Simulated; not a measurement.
# SHf, PBE: a self-consistent calculation at fixed positions

Program: an electronic-structure code (development build), plane waves with its own PAW datasets. The cell is a known structure type with other elements put in, at an estimated volume, with no exact symmetry. It was generated, and needn't be a real material.

## Input

Lengths are in Å, energies in eV and positions fractional. Keys for the starting density, mixing and convergence are left out.

```yaml
crystal:
  lattice:
    - [-0.00703437, 2.63205645, 2.63307871]
    - [2.63459088, 0.00191119, 2.62413216]
    - [2.65235756, 2.64087756, -0.01585648]
  atoms:
    - { symbol: S, position: [0.999627, 0.022348, 0.003508] }
    - { symbol: Hf, position: [0.495389, 0.517554, 0.452054] }
kpoints:
  mp_grid: { grid: [6, 6, 6], shift: [0.5, 0.5, 0.0] }
magnetization:
  spin_polarized: false
scf:
  occupations: { method: fermi_dirac }
hamiltonian:
  pseudopotentials: { kind: paw }
  xc: pbe
basis:
  ecutwfc: 420
```

## Result

- Free energy: -16625.4979 eV per cell, -8312.7489 eV per atom (its zero depends on the PAW datasets)
- Energy extrapolated to zero smearing: -16625.4730 eV per cell
- Valence electrons: 32
- k-points at the start of the run: 108
- Spin: not polarised

Electrons near each atom are the smooth valence density's integral over a sphere (radii in Å: S 1.32, Hf 1.40). The spheres may overlap, only waves up to 11 Å⁻¹ are summed, and the values aren't ionic charges.

| Atom | Electrons |
|---|---|
| S 1 | 5.65 |
| Hf 2 | 24.04 |

Long-wave Fourier components of the smooth valence density, as its integral over the cell times exp(-iG·r), in electrons:

| h k l | d, Å | Re | Im |
|---|---|---|---|
| 0 0 1 | 3.064 | -14.1 | -5.34 |
| 1 0 0 | 3.051 | -14.9 | -0.51 |
| 1 1 1 | 3.040 | -14.4 | -4.32 |
| 0 1 0 | 3.037 | -14.7 | 1.55 |
| 0 1 1 | 2.647 | 17.6 | 2.70 |
| 1 1 0 | 2.636 | 17.8 | -1.56 |
| 1 0 1 | 2.635 | 17.0 | 5.10 |
| 1 0 -1 | 1.877 | 11.4 | -2.99 |
| 1 1 2 | 1.871 | 10.3 | 5.43 |
| 0 1 -1 | 1.866 | 10.8 | -4.51 |
| 1 -1 0 | 1.864 | 11.5 | 1.62 |
| 2 1 1 | 1.861 | 11.3 | 2.63 |
| 1 2 1 | 1.859 | 11.5 | 1.03 |
| 0 1 2 | 1.601 | -7.72 | -4.18 |

This state isn't known to be the ground state.
